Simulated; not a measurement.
# K2Se4Cr2, a composed functional: a self-consistent calculation at fixed positions

Program: an electronic-structure code (development build), plane waves with its own PAW datasets. The cell is a known structure type with other elements put in, at an estimated volume. It was generated, and needn't be a real material.

## Input

Lengths are in Å, energies in eV and positions fractional. Keys for the starting density, mixing and convergence are left out.

```yaml
crystal:
  lattice:
    - [3.485728, 0.0, 0.0]
    - [-1.742864, 3.018731, 0.0]
    - [0.0, 0.0, 17.068047]
  atoms:
    - { symbol: K, position: [0.0, 0.0, 0.0] }
    - { symbol: K, position: [0.0, 0.0, 0.5] }
    - { symbol: Se, position: [0.3333, 0.6667, 0.152] }
    - { symbol: Se, position: [0.6666, 0.3333, 0.652] }
    - { symbol: Se, position: [0.3333, 0.6667, 0.348] }
    - { symbol: Se, position: [0.6667, 0.3334, 0.848] }
    - { symbol: Cr, position: [0.0, 0.0, 0.25] }
    - { symbol: Cr, position: [0.0, 0.0, 0.75] }
kpoints:
  mp_grid: { grid: [4, 4, 1], shift: [0, 0, 0] }
magnetization:
  spin_polarized: false
scf:
  occupations: { method: fermi_dirac, width: 0.0236 }
hamiltonian:
  pseudopotentials: { kind: paw }
  xc: { preset: r2scan0, exx: 0.087 }
basis:
  ecutwfc: 500
```

## Result

The hybrid ran on the mesh above. Its free energy and density were then corrected to a 6×6×1 mesh, by adding the change that an r2SCAN run showed between the two meshes.

- Free energy: -31762.5852 eV per cell, -3970.3232 eV per atom (its zero depends on the PAW datasets)
- Valence electrons: 110
- k-points at the start of the run: 7
- Spin: not polarised

Electrons near each atom are the smooth valence density's integral over a sphere (radii in Å: K 1.40, Se 1.40, Cr 1.40). The spheres may overlap, only waves up to 11 Å⁻¹ are summed, and the values aren't ionic charges.

| Atom | Electrons |
|---|---|
| K 1 | 7.89 |
| K 2 | 7.89 |
| Se 3 | 15.06 |
| Se 4 | 15.06 |
| Se 5 | 15.06 |
| Se 6 | 15.06 |
| Cr 7 | 13.11 |
| Cr 8 | 13.11 |

Long-wave Fourier components of the smooth valence density, as its integral over the cell times exp(-iG·r), in electrons:

| h k l | d, Å | Re | Im |
|---|---|---|---|
| 0 0 2 | 8.534 | -30.4 | 0.00 |
| 0 0 4 | 4.267 | -5.87 | 0.00 |
| 0 1 0 | 3.019 | 7.02 | 0.00 |
| 1 0 0 | 3.019 | 7.02 | 0.00 |
| 1 -1 0 | 3.019 | 7.04 | -0.01 |
| 0 1 1 | 2.973 | 30.7 | 0.00 |
| 0 1 -1 | 2.973 | -30.7 | 0.01 |
| 1 0 1 | 2.973 | -30.7 | 0.00 |
| 1 0 -1 | 2.973 | 30.7 | 0.01 |
| 1 -1 1 | 2.973 | 30.7 | 0.01 |
| 1 -1 -1 | 2.973 | -30.7 | -0.01 |
| 0 1 2 | 2.846 | -1.39 | -0.01 |
| 0 1 -2 | 2.846 | -1.38 | 0.00 |
| 1 0 2 | 2.846 | -1.39 | 0.01 |

This state isn't known to be the ground state.
